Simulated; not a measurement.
# PdAl, revPBE: a self-consistent calculation at fixed positions

Program: an electronic-structure code (development build), plane waves with its own PAW datasets. The cell is a known structure type with other elements put in, then strained and with its atoms displaced. It was generated, and needn't be a real material.

## Input

Lengths are in Å, energies in eV and positions fractional. Keys for the starting density, mixing and convergence are left out.

```yaml
crystal:
  lattice:
    - [3.02178, 0.067811, -0.018933]
    - [0.067811, 3.065658, 0.045427]
    - [-0.018933, 0.045427, 3.083592]
  atoms:
    - { symbol: Pd, position: [0.532425, 0.528382, 0.490504] }
    - { symbol: Al, position: [0.997814, 0.029659, 0.993902] }
kpoints:
  mp_grid: { grid: [6, 6, 6], shift: [0.5, 0.5, 0.0] }
magnetization:
  spin_polarized: false
scf:
  occupations: { method: methfessel_paxton, width: 0.0114 }
  lower_state_search: "off"
hamiltonian:
  pseudopotentials: { kind: paw }
  xc: revpbe
basis:
  ecutwfc: 420
```

## Result

- Free energy: -7519.6125 eV per cell, -3759.8062 eV per atom (its zero depends on the PAW datasets)
- Energy extrapolated to zero smearing: -7519.6125 eV per cell
- Valence electrons: 21
- k-points at the start of the run: 108
- Spin: not polarised

Electrons near each atom are the smooth valence density's integral over a sphere (radii in Å: Pd 1.40, Al 1.40). The spheres may overlap, only waves up to 11 Å⁻¹ are summed, and the values aren't ionic charges.

| Atom | Electrons |
|---|---|
| Pd 1 | 17.54 |
| Al 2 | 2.33 |

Long-wave Fourier components of the smooth valence density, as its integral over the cell times exp(-iG·r), in electrons:

| h k l | d, Å | Re | Im |
|---|---|---|---|
| 0 0 1 | 3.082 | -11.3 | -0.69 |
| 0 1 0 | 3.062 | -11.1 | 2.00 |
| 1 0 0 | 3.019 | -11.0 | 2.41 |
| 0 1 1 | 2.206 | 8.33 | -0.99 |
| 1 1 0 | 2.200 | 7.75 | -3.12 |
| 1 0 -1 | 2.171 | 7.91 | -2.15 |
| 1 0 1 | 2.143 | 7.94 | -1.17 |
| 0 1 -1 | 2.141 | 7.78 | -1.89 |
| 1 -1 0 | 2.103 | 7.79 | -0.22 |
| 1 1 1 | 1.801 | -6.04 | 1.99 |
| 1 1 -1 | 1.781 | -5.65 | 2.63 |
| 1 -1 -1 | 1.762 | -6.10 | 0.48 |
| 1 -1 1 | 1.714 | -5.81 | -0.23 |
| 0 0 2 | 1.541 | 4.35 | 0.53 |

This state isn't known to be the ground state.
